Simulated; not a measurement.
# Pb4Mg4Ba2, PBE: a self-consistent calculation at fixed positions

Program: an electronic-structure code (development build), plane waves with its own PAW datasets. The cell is a slab in vacuum. It was generated, and needn't be a real material.

## Input

Lengths are in Å, energies in eV and positions fractional. Keys for the starting density, mixing and convergence are left out.

```yaml
crystal:
  lattice:
    - [7.103669, 0.0, 0.0]
    - [3.721813, -12.359949, 0.0]
    - [0.0, 0.0, 15.177518]
  atoms:
    - { symbol: Pb, position: [0.610653, 0.865409, 0.038856] }
    - { symbol: Pb, position: [0.431266, 0.216592, 0.214097] }
    - { symbol: Mg, position: [0.247523, 0.047317, 0.124611] }
    - { symbol: Mg, position: [0.761663, 0.04221, 0.122475] }
    - { symbol: Mg, position: [0.704248, 0.664444, 0.100737] }
    - { symbol: Mg, position: [0.314334, 0.424863, 0.157948] }
    - { symbol: Ba, position: [0.884052, 0.321411, 0.178391] }
    - { symbol: Ba, position: [0.155354, 0.757655, 0.085632] }
    - { symbol: Pb, position: [0.009181, 0.520788, 0.005824] }
    - { symbol: Pb, position: [0.542081, 0.49887, 0.020182] }
kpoints:
  mp_grid: { grid: [3, 2, 1], shift: [0.0, 0.5, 0.0] }
magnetization:
  spin_polarized: false
scf:
  occupations: { method: fermi_dirac }
  lower_state_search: "off"
hamiltonian:
  pseudopotentials: { kind: paw }
  xc: pbe
basis:
  ecutwfc: 420
```

## Result

- Free energy: -67216.7642 eV per cell, -6721.6764 eV per atom (its zero depends on the PAW datasets)
- Energy extrapolated to zero smearing: -67216.5743 eV per cell
- Valence electrons: 116
- k-points at the start of the run: 3
- Spin: not polarised

Electrons near each atom are the smooth valence density's integral over a sphere (radii in Å: Pb 1.40, Mg 1.40, Ba 1.40). The spheres may overlap, only waves up to 11 Å⁻¹ are summed, and the values aren't ionic charges.

| Atom | Electrons |
|---|---|
| Pb 1 | 12.06 |
| Pb 2 | 12.06 |
| Mg 3 | 8.71 |
| Mg 4 | 8.73 |
| Mg 5 | 8.96 |
| Mg 6 | 8.87 |
| Ba 7 | 7.32 |
| Ba 8 | 7.32 |
| Pb 9 | 11.99 |
| Pb 10 | 12.00 |

Long-wave Fourier components of the smooth valence density, as its integral over the cell times exp(-iG·r), in electrons:

| h k l | d, Å | Re | Im |
|---|---|---|---|
| 0 0 1 | 15.178 | 82.9 | -59.7 |
| 0 1 0 | 12.360 | -13.5 | -2.03 |
| 0 1 1 | 9.584 | -28.9 | 10.4 |
| 0 1 -1 | 9.584 | 1.38 | 15.1 |
| 0 0 2 | 7.589 | 22.7 | -64.8 |
| 1 1 0 | 6.852 | -17.5 | 6.11 |
| 1 0 0 | 6.802 | -15.7 | 4.36 |
| 0 1 2 | 6.467 | -15.3 | 27.6 |
| 0 1 -2 | 6.467 | -13.7 | 35.9 |
| 1 1 1 | 6.245 | -4.32 | 6.98 |
| 1 1 -1 | 6.245 | -19.7 | -8.31 |
| 1 0 1 | 6.207 | -11.7 | 19.0 |
| 1 0 -1 | 6.207 | -5.10 | -2.58 |
| 0 2 0 | 6.180 | 15.3 | 0.34 |

This state isn't known to be the ground state.
